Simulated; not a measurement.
# YRh3B, PBEsol: a self-consistent calculation at fixed positions

Program: an electronic-structure code (development build), plane waves with its own PAW datasets. The cell is strained, with displaced atoms. It was generated, and needn't be a real material.

## Input

Lengths are in Å, energies in eV and positions fractional. Keys for the starting density, mixing and convergence are left out.

```yaml
crystal:
  lattice:
    - [4.137264, 0.079913, 0.042293]
    - [0.079913, 4.269451, 0.055439]
    - [0.042293, 0.055439, 4.182584]
  atoms:
    - { symbol: "Y", position: [0.996566, 0.023362, 0.010409] }
    - { symbol: Rh, position: [0.044295, 0.55599, 0.522417], spin: 1, spin_axis: [-0.01086, -0.29767, -0.95461] }
    - { symbol: Rh, position: [0.495735, 0.975367, 0.497435], spin: 1, spin_axis: [0.0369, 0.8351, 0.54886] }
    - { symbol: Rh, position: [0.473522, 0.510766, 0.040458], spin: 1, spin_axis: [-0.38194, 0.14638, -0.91252] }
    - { symbol: B, position: [0.476004, 0.511508, 0.533008] }
kpoints:
  mp_grid: { grid: [4, 4, 4], shift: [0.5, 0.5, 0.5] }
magnetization:
  noncollinear: true
  spin_orbit: false
scf:
  occupations: { method: fermi_dirac }
hamiltonian:
  pseudopotentials: { kind: paw }
  xc: pbesol
basis:
  ecutwfc: 420
```

## Result

- Free energy: -22966.6905 eV per cell, -4593.3381 eV per atom (its zero depends on the PAW datasets)
- Energy extrapolated to zero smearing: -22966.6345 eV per cell
- Valence electrons: 65
- k-points at the start of the run: 64
- Spin: spinor wavefunctions, with every site's spin moment under 0.01 μB

Electrons near each atom are the smooth valence density's integral over a sphere (radii in Å: Y 1.40, Rh 1.40, B 1.15). The spheres may overlap, only waves up to 11 Å⁻¹ are summed, and the values aren't ionic charges.

| Atom | Electrons |
|---|---|
| Y 1 | 9.01 |
| Rh 2 | 16.70 |
| Rh 3 | 16.51 |
| Rh 4 | 16.52 |
| B 5 | 3.77 |

Long-wave Fourier components of the smooth valence density, as its integral over the cell times exp(-iG·r), in electrons:

| h k l | d, Å | Re | Im |
|---|---|---|---|
| 0 1 0 | 4.266 | -7.46 | 6.69 |
| 0 0 1 | 4.181 | -8.29 | -1.76 |
| 1 0 0 | 4.134 | -8.31 | -6.36 |
| 1 1 0 | 3.026 | -1.96 | 4.95 |
| 0 1 1 | 3.025 | -4.87 | -5.04 |
| 1 0 1 | 2.969 | -3.15 | 5.47 |
| 0 1 -1 | 2.948 | -4.08 | -5.89 |
| 1 -1 0 | 2.915 | -4.38 | 4.20 |
| 1 0 -1 | 2.911 | -3.20 | -1.78 |
| 1 1 1 | 2.490 | 26.9 | -6.51 |
| 1 1 -1 | 2.414 | 27.1 | -0.16 |
| 1 -1 -1 | 2.395 | 27.2 | 5.01 |
| 1 -1 1 | 2.387 | 28.2 | -1.42 |
| 0 2 0 | 2.133 | 23.5 | -4.46 |

This state isn't known to be the ground state.
